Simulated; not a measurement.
# Be9O9, PBE +U: a self-consistent calculation at fixed positions

Program: an electronic-structure code (development build), plane waves with its own PAW datasets. The cell is a slab in vacuum. It was generated, and needn't be a real material.

## Input

Lengths are in Å, energies in eV and positions fractional. Keys for the starting density, mixing and convergence are left out.

```yaml
crystal:
  lattice:
    - [8.00720514, 0.0, 0.0]
    - [-4.00360257, 6.93444307, 0.0]
    - [0.0, 0.0, 12.0]
  atoms:
    - { symbol: Be, position: [0.010826149, 0.005413075, 0.5] }
    - { symbol: Be, position: [0.0, 0.333333333, 0.5] }
    - { symbol: Be, position: [0.0, 0.666666667, 0.5] }
    - { symbol: Be, position: [0.333333333, 0.0, 0.5] }
    - { symbol: Be, position: [0.333333333, 0.333333333, 0.5] }
    - { symbol: Be, position: [0.333333333, 0.666666667, 0.5] }
    - { symbol: Be, position: [0.661253592, 0.005413075, 0.5] }
    - { symbol: Be, position: [0.666666667, 0.333333333, 0.5] }
    - { symbol: Be, position: [0.661253592, 0.655840518, 0.5] }
    - { symbol: O, position: [0.111111111, 0.222222222, 0.5] }
    - { symbol: O, position: [0.111111111, 0.555555556, 0.5] }
    - { symbol: O, position: [0.111111111, 0.888888889, 0.5] }
    - { symbol: O, position: [0.444444444, 0.222222222, 0.5] }
    - { symbol: O, position: [0.444444444, 0.555555556, 0.5] }
    - { symbol: O, position: [0.444444444, 0.888888889, 0.5] }
    - { symbol: O, position: [0.777777778, 0.222222222, 0.5] }
    - { symbol: O, position: [0.777777778, 0.555555556, 0.5] }
    - { symbol: O, position: [0.777777778, 0.888888889, 0.5], spin: 1.0 }
kpoints:
  mp_grid: { grid: [3, 3, 1], shift: [0.0, 0.0, 0.0] }
magnetization:
  spin_polarized: true
scf:
  occupations: { method: fermi_dirac }
hamiltonian:
  pseudopotentials: { kind: paw }
  xc: pbe
  hubbard:
    projectors: all-electron-ortho-atomic
    sites: [{ species: O, l: p, u_eff: 7.03 }]
basis:
  ecutwfc: 420
total_charge: 1
```

## Result

- Free energy: -5949.5738 eV per cell, -330.5319 eV per atom (its zero depends on the PAW datasets)
- Energy extrapolated to zero smearing: -5949.5738 eV per cell
- Valence electrons: 71
- k-points at the start of the run: 3
- Spin: collinear
- Total spin moment of the cell: about 1.0 μB

Electrons near each atom are the smooth valence density's integral over a sphere (radii in Å: Be 1.31, O 0.95). The spheres may overlap, only waves up to 11 Å⁻¹ are summed, and the values aren't ionic charges. The spin moments are the program's own, from other spheres that don't overlap.

| Atom | Electrons | Spin moment, μB |
|---|---|---|
| Be 1 | 4.71 | 0.00 |
| Be 2 | 4.69 | 0.00 |
| Be 3 | 4.69 | 0.00 |
| Be 4 | 4.69 | 0.00 |
| Be 5 | 4.69 | 0.00 |
| Be 6 | 4.69 | 0.00 |
| Be 7 | 4.71 | 0.00 |
| Be 8 | 4.69 | 0.00 |
| Be 9 | 4.71 | 0.00 |
| O 10 | 6.01 | 0.00 |
| O 11 | 5.99 | 0.00 |
| O 12 | 6.01 | 0.00 |
| O 13 | 5.99 | 0.00 |
| O 14 | 6.01 | 0.00 |
| O 15 | 6.01 | 0.00 |
| O 16 | 6.01 | 0.00 |
| O 17 | 6.01 | 0.00 |
| O 18 | 5.61 | 0.66 |

Long-wave Fourier components of the smooth valence density, as its integral over the cell times exp(-iG·r), in electrons:

| h k l | d, Å | Re | Im |
|---|---|---|---|
| 0 0 1 | 12.000 | -68.9 | 0.00 |
| 1 0 0 | 6.934 | -0.16 | -0.62 |
| 1 -1 0 | 6.934 | -0.45 | -0.45 |
| 0 1 0 | 6.934 | -0.45 | -0.45 |
| 0 1 1 | 6.004 | 0.41 | 0.41 |
| 0 1 -1 | 6.004 | 0.41 | 0.41 |
| 1 0 1 | 6.004 | 0.15 | 0.56 |
| 1 0 -1 | 6.004 | 0.15 | 0.56 |
| 1 -1 1 | 6.004 | 0.41 | 0.41 |
| 1 -1 -1 | 6.004 | 0.41 | 0.41 |
| 0 0 2 | 6.000 | 63.4 | 0.00 |
| 0 1 2 | 4.537 | -0.31 | -0.31 |
| 0 1 -2 | 4.537 | -0.31 | -0.31 |
| 1 0 2 | 4.537 | -0.12 | -0.42 |

This state isn't known to be the ground state.
